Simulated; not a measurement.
# O4Al2Ag2, PBE: a self-consistent calculation at fixed positions

Program: an electronic-structure code (development build), plane waves with its own PAW datasets. The cell is a known structure type with other elements put in, at an estimated volume. It was generated, and needn't be a real material. It carries a charge of -2 e.

## Input

Lengths are in Å, energies in eV and positions fractional. Keys for the starting density, mixing and convergence are left out.

```yaml
crystal:
  lattice:
    - [1.587899, 2.750319, 0.0]
    - [-1.587899, 2.750319, 0.0]
    - [0.0, 0.0, 12.023137]
  atoms:
    - { symbol: O, position: [0.3333, 0.3334, 0.0851] }
    - { symbol: O, position: [0.6666, 0.6667, 0.5851] }
    - { symbol: O, position: [0.3333, 0.3334, 0.4149] }
    - { symbol: O, position: [0.6667, 0.6667, 0.9149] }
    - { symbol: Al, position: [0.0, 0.0, 0.0] }
    - { symbol: Al, position: [0.0, 0.0, 0.5] }
    - { symbol: Ag, position: [0.3333, 0.3334, 0.25] }
    - { symbol: Ag, position: [0.6666, 0.6667, 0.75] }
kpoints:
  mp_grid: { grid: [6, 6, 2], shift: [0.0, 0.0, 0.0] }
magnetization:
  spin_polarized: false
scf:
  occupations: { method: fermi_dirac }
  lower_state_search: "off"
hamiltonian:
  pseudopotentials: { kind: paw }
  xc: pbe
total_charge: -2
basis:
  ecutwfc: 420
```

## Result

- Free energy: -18506.0472 eV per cell, -2313.2559 eV per atom (its zero depends on the PAW datasets)
- Energy extrapolated to zero smearing: -18506.0017 eV per cell
- Valence electrons: 70
- k-points at the start of the run: 40
- Spin: not polarised

Electrons near each atom are the smooth valence density's integral over a sphere (radii in Å: O 0.95, Al 1.40, Ag 1.40). The spheres may overlap, only waves up to 11 Å⁻¹ are summed, and the values aren't ionic charges.

| Atom | Electrons |
|---|---|
| O 1 | 5.77 |
| O 2 | 5.77 |
| O 3 | 5.77 |
| O 4 | 5.77 |
| Al 5 | 2.57 |
| Al 6 | 2.57 |
| Ag 7 | 18.53 |
| Ag 8 | 18.53 |

Long-wave Fourier components of the smooth valence density, as the integral over the cell of the density times exp(-iG·r), in electrons:

| h k l | d, Å | Re | Im |
|---|---|---|---|
| 0 0 2 | 6.012 | -19.5 | 0.00 |
| 0 0 4 | 3.006 | 16.9 | 0.00 |
| 0 1 0 | 2.750 | -19.7 | 0.01 |
| 1 0 0 | 2.750 | -19.7 | 0.00 |
| 1 1 0 | 2.750 | -19.7 | 0.00 |
| 0 1 1 | 2.681 | -27.2 | 0.01 |
| 0 1 -1 | 2.681 | 27.2 | -0.01 |
| 1 0 1 | 2.681 | -27.2 | -0.01 |
| 1 0 -1 | 2.681 | 27.2 | 0.01 |
| 1 1 1 | 2.681 | 27.2 | 0.00 |
| 1 1 -1 | 2.681 | -27.3 | 0.00 |
| 0 1 2 | 2.501 | 7.24 | 0.00 |
| 0 1 -2 | 2.501 | 7.24 | 0.00 |
| 1 0 2 | 2.501 | 7.24 | 0.00 |

This state isn't known to be the ground state.
